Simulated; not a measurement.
# LiFe5, a composed functional: a self-consistent calculation at fixed positions

Program: an electronic-structure code (development build), plane waves with its own PAW datasets. The cell is a known structure type with other elements put in, then strained and with its atoms displaced. It was generated, and needn't be a real material.

## Input

Lengths are in Å, energies in eV and positions fractional. Keys for the starting density, mixing and convergence are left out.

```yaml
crystal:
  lattice:
    - [2.332616, 3.918003, 0.03417]
    - [-2.246059, 3.868029, 0.093449]
    - [-0.049979, 0.062121, 3.813517]
  atoms:
    - { symbol: Li, position: [0.001358, 0.032742, 0.036739] }
    - { symbol: Fe, position: [0.353876, 0.298672, 0.013975] }
    - { symbol: Fe, position: [0.679686, 0.668991, 0.981633] }
    - { symbol: Fe, position: [0.540048, 0.521438, 0.547166] }
    - { symbol: Fe, position: [0.50872, 0.025704, 0.465379] }
    - { symbol: Fe, position: [0.992257, 0.526324, 0.518943] }
kpoints:
  mp_grid: { grid: [5, 5, 5], shift: [0.5, 0.0, 0.0] }
magnetization:
  spin_polarized: false
scf:
  occupations: { method: gaussian, width: 0.012 }
  lower_state_search: "off"
hamiltonian:
  pseudopotentials: { kind: paw }
  xc: { exchange: r2scan, correlation: pbe }
basis:
  ecutwfc: 500
```

## Result

- Free energy: -22624.1495 eV per cell, -3770.6916 eV per atom (its zero depends on the PAW datasets)
- Energy extrapolated to zero smearing: -22624.1492 eV per cell
- Valence electrons: 83
- k-points at the start of the run: 63
- Spin: not polarised

Electrons near each atom are the smooth valence density's integral over a sphere (radii in Å: Li 1.40, Fe 1.40). The spheres may overlap, only waves up to 11 Å⁻¹ are summed, and the values aren't ionic charges.

| Atom | Electrons |
|---|---|
| Li 1 | 3.06 |
| Fe 2 | 16.48 |
| Fe 3 | 16.63 |
| Fe 4 | 16.81 |
| Fe 5 | 16.86 |
| Fe 6 | 16.62 |

Long-wave Fourier components of the smooth valence density, as its integral over the cell times exp(-iG·r), in electrons:

| h k l | d, Å | Re | Im |
|---|---|---|---|
| 1 0 0 | 3.985 | -23.9 | 6.05 |
| 0 1 0 | 3.906 | -20.9 | 0.30 |
| 1 1 0 | 3.891 | -26.4 | -1.04 |
| 0 0 1 | 3.811 | -9.96 | 2.37 |
| 0 1 1 | 2.783 | 0.53 | -10.3 |
| 1 1 1 | 2.769 | 3.96 | 3.51 |
| 1 0 -1 | 2.763 | 3.07 | -2.77 |
| 1 0 1 | 2.746 | -2.21 | -2.38 |
| 1 1 -1 | 2.679 | -2.57 | -3.19 |
| 0 1 -1 | 2.676 | 6.61 | 4.65 |
| 1 -1 0 | 2.288 | 10.7 | -7.73 |
| 2 1 0 | 2.279 | 12.4 | 1.33 |
| 1 2 0 | 2.235 | 11.8 | 6.66 |
| 2 0 0 | 1.992 | 17.9 | -2.55 |

This state isn't known to be the ground state.
